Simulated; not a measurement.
# SeSc, PBE0: a self-consistent calculation at fixed positions

Program: an electronic-structure code (development build), plane waves with its own PAW datasets. The cell matches entry 1537916 of the Crystallography Open Database, at 0.981 times its volume per atom.

## Input

Lengths are in Å, energies in eV and positions fractional. Keys for the starting density, mixing and convergence are left out.

```yaml
crystal:
  lattice:
    - [0.0, 2.701042, 2.701042]
    - [2.701042, 0.0, 2.701042]
    - [2.701042, 2.701042, 0.0]
  atoms:
    - { symbol: Se, position: [0.5, 0.5, 0.5] }
    - { symbol: Sc, position: [0.0, 0.0, 0.0] }
kpoints:
  mp_grid: { grid: [4, 4, 4], shift: [0, 0, 0] }
magnetization:
  spin_polarized: false
scf:
  occupations: { method: methfessel_paxton, width: 0.0234 }
hamiltonian:
  pseudopotentials: { kind: paw }
  xc: pbe0
basis:
  ecutwfc: 420
```

## Result

The hybrid ran on the mesh above. Its free energy and density were then corrected to a 6×6×6 mesh, by adding the change that a PBE run showed between the two meshes.

- Free energy: -7610.0186 eV per cell, -3805.0093 eV per atom (its zero depends on the PAW datasets)
- Valence electrons: 27
- k-points at the start of the run: 8
- Spin: not polarised

Electrons near each atom are the smooth valence density's integral over a sphere (radii in Å: Se 1.40, Sc 1.40). The spheres may overlap, only waves up to 11 Å⁻¹ are summed, and the values aren't ionic charges.

| Atom | Electrons |
|---|---|
| Se 1 | 15.33 |
| Sc 2 | 9.60 |

Long-wave Fourier components of the smooth valence density, as its integral over the cell times exp(-iG·r), in electrons:

| h k l | d, Å | Re | Im |
|---|---|---|---|
| 0 0 1 | 3.119 | -4.72 | 0.00 |
| 0 1 0 | 3.119 | -4.72 | 0.00 |
| 1 0 0 | 3.119 | -4.72 | 0.00 |
| 1 1 1 | 3.119 | -4.72 | 0.00 |
| 0 1 1 | 2.701 | 15.8 | 0.00 |
| 1 0 1 | 2.701 | 15.8 | 0.00 |
| 1 1 0 | 2.701 | 15.8 | 0.00 |
| 0 1 -1 | 1.910 | 11.2 | 0.00 |
| 1 0 -1 | 1.910 | 11.2 | 0.00 |
| 1 1 2 | 1.910 | 11.2 | 0.00 |
| 1 2 1 | 1.910 | 11.2 | 0.00 |
| 1 -1 0 | 1.910 | 11.2 | 0.00 |
| 2 1 1 | 1.910 | 11.2 | 0.00 |
| 0 1 2 | 1.629 | -3.27 | 0.00 |

This state isn't known to be the ground state.
